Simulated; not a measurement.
# Te4Sb2Ag2, r2SCAN: a self-consistent calculation at fixed positions

Program: an electronic-structure code (development build), plane waves with its own PAW datasets. The cell is strained, with displaced atoms. It was generated, and needn't be a real material.

## Input

Lengths are in Å, energies in eV and positions fractional. Keys for the starting density, mixing and convergence are left out.

```yaml
crystal:
  lattice:
    - [8.143969, -0.098089, -0.135301]
    - [-0.049045, 4.210632, 0.018216]
    - [-0.095673, 0.025761, 6.342783]
  atoms:
    - { symbol: Te, position: [0.99643, 0.975897, 2.8e-05] }
    - { symbol: Te, position: [0.495549, 0.982999, 0.986072] }
    - { symbol: Te, position: [0.239743, 0.487357, 0.500001] }
    - { symbol: Te, position: [0.768631, 0.531992, 0.498142] }
    - { symbol: Sb, position: [0.988184, 0.006256, 0.502811] }
    - { symbol: Sb, position: [0.496806, 0.011704, 0.482961] }
    - { symbol: Ag, position: [0.247037, 0.503552, 0.014793] }
    - { symbol: Ag, position: [0.752346, 0.487631, 0.99931] }
kpoints:
  mp_grid: { grid: [3, 4, 3], shift: [0.5, 0.0, 0.5] }
magnetization:
  spin_polarized: false
scf:
  occupations: { method: fermi_dirac }
  lower_state_search: "off"
hamiltonian:
  pseudopotentials: { kind: paw }
  xc: r2scan
basis:
  ecutwfc: 500
```

## Result

- Free energy: -56185.3292 eV per cell, -7023.1661 eV per atom (its zero depends on the PAW datasets)
- Energy extrapolated to zero smearing: -56185.2961 eV per cell
- Valence electrons: 132
- k-points at the start of the run: 19
- Spin: not polarised

Electrons near each atom are the smooth valence density's integral over a sphere (radii in Å: Te 1.40, Sb 1.40, Ag 1.40). The spheres may overlap, only waves up to 11 Å⁻¹ are summed, and the values aren't ionic charges.

| Atom | Electrons |
|---|---|
| Te 1 | 14.09 |
| Te 2 | 14.08 |
| Te 3 | 14.11 |
| Te 4 | 14.18 |
| Sb 5 | 13.12 |
| Sb 6 | 12.97 |
| Ag 7 | 17.96 |
| Ag 8 | 17.96 |

Long-wave Fourier components of the smooth valence density, as the integral over the cell of the density times exp(-iG·r), in electrons:

| h k l | d, Å | Re | Im |
|---|---|---|---|
| 1 0 0 | 8.139 | 3.20 | 0.58 |
| 0 0 1 | 6.340 | 8.53 | -1.62 |
| 1 0 -1 | 5.080 | -0.34 | -0.88 |
| 1 0 1 | 4.927 | -3.18 | -0.26 |
| 0 1 0 | 4.210 | -8.18 | 2.41 |
| 2 0 0 | 4.070 | -7.96 | 4.30 |
| 1 -1 0 | 3.776 | -0.91 | -0.27 |
| 1 1 0 | 3.704 | -4.10 | 1.80 |
| 0 1 1 | 3.520 | -5.69 | 3.20 |
| 0 1 -1 | 3.494 | -5.49 | 0.40 |
| 2 0 -1 | 3.475 | -5.46 | -3.36 |
| 2 0 1 | 3.377 | -5.63 | -0.57 |
| 1 -1 -1 | 3.275 | -3.84 | -1.07 |
| 1 -1 1 | 3.213 | -1.81 | -0.40 |

This state isn't known to be the ground state.
